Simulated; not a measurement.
# AlMg3Ru, PBE: a self-consistent calculation at fixed positions

Program: an electronic-structure code (development build), plane waves with its own PAW datasets. The cell is a crystal's, with a point defect. It was generated, and needn't be a real material.

## Input

Lengths are in Å, energies in eV and positions fractional. Keys for the starting density, mixing and convergence are left out.

```yaml
crystal:
  lattice:
    - [0.060602, 4.630488, -0.047766]
    - [4.70736, 0.060602, -0.017287]
    - [2.40073, 2.391824, -4.610774]
  atoms:
    - { symbol: Al, position: [0.029887, 0.997306, 0.981367] }
    - { symbol: Mg, position: [0.49713, 0.480736, 0.012712] }
    - { symbol: Mg, position: [0.2555, 0.751225, 0.500679] }
    - { symbol: Mg, position: [0.745952, 0.248003, 0.496006] }
    - { symbol: Ru, position: [0.030885, 0.493713, 0.986165] }
kpoints:
  mp_grid: { grid: [5, 4, 4], shift: [0.5, 0.5, 0.5] }
magnetization:
  spin_polarized: false
scf:
  occupations: { method: gaussian, width: 0.0332 }
  lower_state_search: "off"
hamiltonian:
  pseudopotentials: { kind: paw }
  xc: pbe
basis:
  ecutwfc: 420
```

## Result

- Free energy: -12186.1351 eV per cell, -2437.2270 eV per atom (its zero depends on the PAW datasets)
- Energy extrapolated to zero smearing: -12186.1349 eV per cell
- Valence electrons: 49
- k-points at the start of the run: 40
- Spin: not polarised

Electrons near each atom are the smooth valence density's integral over a sphere (radii in Å: Al 1.40, Mg 1.40, Ru 1.40). The spheres may overlap, only waves up to 11 Å⁻¹ are summed, and the values aren't ionic charges.

| Atom | Electrons |
|---|---|
| Al 1 | 2.26 |
| Mg 2 | 9.45 |
| Mg 3 | 9.18 |
| Mg 4 | 9.05 |
| Ru 5 | 15.68 |

Long-wave Fourier components of the smooth valence density, as its integral over the cell times exp(-iG·r), in electrons:

| h k l | d, Å | Re | Im |
|---|---|---|---|
| 0 0 1 | 4.577 | 6.08 | 0.47 |
| 0 1 1 | 4.197 | -19.6 | -1.74 |
| 0 1 0 | 4.174 | -19.0 | -1.44 |
| 1 0 1 | 4.165 | 6.28 | -0.93 |
| 1 0 0 | 4.097 | 4.77 | -2.75 |
| 1 1 1 | 3.344 | -17.3 | 1.01 |
| 1 -1 0 | 3.258 | -16.9 | 1.64 |
| 1 1 2 | 2.725 | 11.8 | -0.03 |
| 1 1 0 | 2.675 | 11.8 | 2.19 |
| 1 -1 1 | 2.666 | 11.7 | 0.06 |
| 1 -1 -1 | 2.643 | 12.1 | 2.22 |
| 1 0 2 | 2.572 | 0.92 | 0.77 |
| 0 1 2 | 2.569 | -13.8 | -1.42 |
| 0 1 -1 | 2.552 | -14.2 | -0.94 |

This state isn't known to be the ground state.
